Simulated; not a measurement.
# Ni4Th2, PBE: a self-consistent calculation at fixed positions

Program: an electronic-structure code (development build), plane waves with its own PAW datasets. The cell is strained, with displaced atoms. It was generated, and needn't be a real material.

## Input

Lengths are in Å, energies in eV and positions fractional. Keys for the starting density, mixing and convergence are left out.

```yaml
crystal:
  lattice:
    - [2.057928, 3.37834, -0.176166]
    - [-2.090823, 3.397332, -0.065085]
    - [-0.215413, -0.27011, 7.523647]
  atoms:
    - { symbol: Ni, position: [0.327037, 0.335121, 0.244228] }
    - { symbol: Ni, position: [0.346734, 0.332233, 0.758716] }
    - { symbol: Ni, position: [0.666983, 0.656627, 0.248149] }
    - { symbol: Ni, position: [0.684711, 0.673475, 0.759724] }
    - { symbol: Th, position: [0.997342, 0.025347, 0.992093] }
    - { symbol: Th, position: [0.981734, 0.012337, 0.498144] }
kpoints:
  mp_grid: { grid: [5, 5, 3], shift: [0.0, 0.5, 0.0] }
magnetization:
  spin_polarized: false
scf:
  occupations: { method: gaussian, width: 0.0241 }
  lower_state_search: "off"
hamiltonian:
  pseudopotentials: { kind: paw }
  xc: pbe
basis:
  ecutwfc: 420
```

## Result

- Free energy: -49828.5759 eV per cell, -8304.7626 eV per atom (its zero depends on the PAW datasets)
- Energy extrapolated to zero smearing: -49828.5750 eV per cell
- Valence electrons: 96
- k-points at the start of the run: 38
- Spin: not polarised

Electrons near each atom are the smooth valence density's integral over a sphere (radii in Å: Ni 1.38, Th 1.40). The spheres may overlap, only waves up to 11 Å⁻¹ are summed, and the values aren't ionic charges.

| Atom | Electrons |
|---|---|
| Ni 1 | 17.93 |
| Ni 2 | 17.96 |
| Ni 3 | 17.93 |
| Ni 4 | 17.96 |
| Th 5 | 8.67 |
| Th 6 | 8.59 |

Long-wave Fourier components of the smooth valence density, as the integral over the cell of the density times exp(-iG·r), in electrons:

| h k l | d, Å | Re | Im |
|---|---|---|---|
| 0 0 1 | 7.501 | 2.81 | 0.33 |
| 0 0 2 | 3.750 | -48.4 | 2.75 |
| 0 1 0 | 3.553 | -19.3 | -1.40 |
| 1 0 0 | 3.514 | -18.1 | 1.82 |
| 1 1 0 | 3.381 | -19.7 | 0.67 |
| 1 0 -1 | 3.291 | 0.55 | -0.71 |
| 0 1 1 | 3.224 | -1.75 | 1.12 |
| 0 1 -1 | 3.198 | -0.57 | -2.26 |
| 1 1 -1 | 3.169 | 1.10 | 0.63 |
| 1 0 1 | 3.083 | -2.61 | -0.46 |
| 1 1 1 | 3.003 | -3.48 | -1.45 |
| 1 0 -2 | 2.680 | 31.4 | -0.14 |
| 1 1 -2 | 2.606 | 30.5 | -0.66 |
| 0 1 2 | 2.592 | 30.0 | -0.95 |

This state isn't known to be the ground state. Spin polarisation was switched off, and a magnetic state may lie much lower.
